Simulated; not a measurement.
# Mg2B2Ba, a composed functional: a self-consistent calculation at fixed positions

Program: an electronic-structure code (development build), plane waves with its own PAW datasets. The cell is a known structure type with other elements put in, at an estimated volume. It was generated, and needn't be a real material.

## Input

Lengths are in Å, energies in eV and positions fractional. Keys for the starting density, mixing and convergence are left out.

```yaml
crystal:
  lattice:
    - [0.0, 4.320384, 0.0]
    - [4.320384, 0.0, 0.0]
    - [2.160192, 2.160192, -5.240895]
  atoms:
    - { symbol: Mg, position: [0.75, 0.25, 0.5] }
    - { symbol: Mg, position: [0.25, 0.75, 0.5] }
    - { symbol: B, position: [0.386, 0.386, 0.228] }
    - { symbol: B, position: [0.614, 0.614, 0.772] }
    - { symbol: Ba, position: [0.0, 0.0, 0.0] }
kpoints:
  mp_grid: { grid: [5, 5, 4], shift: [0.0, 0.0, 0.0] }
magnetization:
  spin_polarized: false
scf:
  occupations: { method: fermi_dirac, width: 0.1112 }
  lower_state_search: "off"
hamiltonian:
  pseudopotentials: { kind: paw }
  xc: { exchange: { rpw86: 0.46, rpbe: 0.54 }, correlation: pbe }
basis:
  ecutwfc: 420
```

## Result

- Free energy: -10153.0972 eV per cell, -2030.6194 eV per atom (its zero depends on the PAW datasets)
- Energy extrapolated to zero smearing: -10153.0305 eV per cell
- Valence electrons: 36
- k-points at the start of the run: 33
- Spin: not polarised

Electrons near each atom are the smooth valence density's integral over a sphere (radii in Å: Mg 1.40, B 1.15, Ba 1.40). The spheres may overlap, only waves up to 11 Å⁻¹ are summed, and the values aren't ionic charges.

| Atom | Electrons |
|---|---|
| Mg 1 | 9.04 |
| Mg 2 | 9.04 |
| B 3 | 2.34 |
| B 4 | 2.34 |
| Ba 5 | 7.44 |

Long-wave Fourier components of the smooth valence density, as its integral over the cell times exp(-iG·r), in electrons:

| h k l | d, Å | Re | Im |
|---|---|---|---|
| 0 0 1 | 5.241 | -9.89 | 0.00 |
| 0 1 0 | 3.994 | 2.18 | 0.00 |
| 0 1 1 | 3.994 | 2.19 | 0.00 |
| 1 0 0 | 3.994 | 2.18 | 0.00 |
| 1 0 1 | 3.994 | 2.19 | 0.00 |
| 1 1 1 | 3.055 | -8.02 | 0.00 |
| 1 -1 0 | 3.055 | -8.02 | 0.00 |
| 0 1 2 | 2.717 | 4.13 | 0.00 |
| 0 1 -1 | 2.717 | 4.13 | 0.00 |
| 1 0 2 | 2.717 | 4.13 | 0.00 |
| 1 0 -1 | 2.717 | 4.13 | 0.00 |
| 1 1 0 | 2.639 | 16.2 | 0.00 |
| 1 1 2 | 2.639 | 16.2 | 0.00 |
| 1 -1 1 | 2.639 | 16.2 | 0.00 |

This state isn't known to be the ground state.
